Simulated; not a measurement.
# S2KCr, a composed functional: a self-consistent calculation at fixed positions

Program: an electronic-structure code (development build), plane waves with its own PAW datasets. The cell is strained, with displaced atoms. It was generated, and needn't be a real material.

## Input

Lengths are in Å, energies in eV and positions fractional. Keys for the starting density, mixing and convergence are left out.

```yaml
crystal:
  lattice:
    - [3.616305, -0.004731, -0.03629]
    - [-1.81225, 3.167563, 0.0555]
    - [-0.068015, -2.026038, 7.075935]
  atoms:
    - { symbol: S, position: [0.265113, 0.552797, 0.816875], spin: 0.0 }
    - { symbol: S, position: [0.72349, 0.469111, 0.191338], spin: 0.0 }
    - { symbol: K, position: [0.478273, 0.947838, 0.480489], spin: 0.0 }
    - { symbol: Cr, position: [0.003429, 0.99238, 0.005025], spin: 3.0 }
kpoints:
  mp_grid: { grid: [4, 4, 2], shift: [0, 0, 0] }
magnetization:
  spin_polarized: true
scf:
  occupations: { method: fermi_dirac }
hamiltonian:
  pseudopotentials: { kind: paw }
  xc: { preset: r2scan0, exx: 0.395 }
basis:
  ecutwfc: 500
```

## Result

The hybrid ran on the mesh above. Its free energy and density were then corrected to a 6×6×3 mesh, by adding the change that an r2SCAN run showed between the two meshes.

- Free energy: -6738.9141 eV per cell, -1684.7285 eV per atom (its zero depends on the PAW datasets)
- Valence electrons: 35
- k-points at the start of the run: 20
- Spin: collinear
- Total spin moment of the cell: about 3.0 μB

Electrons near each atom are the smooth valence density's integral over a sphere (radii in Å: S 1.32, K 1.40, Cr 1.40). The spheres may overlap, only waves up to 11 Å⁻¹ are summed, and the values aren't ionic charges. The spin moments are the program's own, from other spheres that don't overlap.

| Atom | Electrons | Spin moment, μB |
|---|---|---|
| S 1 | 5.43 | -0.12 |
| S 2 | 5.49 | -0.10 |
| K 3 | 7.91 | 0.00 |
| Cr 4 | 13.06 | 2.95 |

Long-wave Fourier components of the smooth valence density, as its integral over the cell times exp(-iG·r), in electrons:

| h k l | d, Å | Re | Im |
|---|---|---|---|
| 0 0 1 | 7.098 | 9.04 | -1.46 |
| 0 0 2 | 3.549 | 10.8 | 1.01 |
| 1 -1 0 | 3.122 | 3.56 | 0.25 |
| 0 1 -1 | 3.119 | 3.58 | -0.31 |
| 1 0 0 | 3.100 | 3.54 | -0.92 |
| 0 1 0 | 3.053 | 8.85 | 2.49 |
| 1 0 -1 | 3.013 | 9.12 | -0.17 |
| 1 -1 1 | 2.990 | 9.06 | -1.70 |
| 1 -1 -1 | 2.741 | 17.0 | -1.25 |
| 1 0 1 | 2.696 | 16.7 | 0.73 |
| 0 1 -2 | 2.692 | 16.8 | 1.27 |
| 0 1 1 | 2.569 | 2.09 | -1.47 |
| 1 0 -2 | 2.532 | 1.75 | 0.57 |
| 1 -1 2 | 2.494 | 1.72 | -1.41 |

This state isn't known to be the ground state. A hybrid can settle in a wrong state on a partly filled d or f shell, so these values are doubtful.
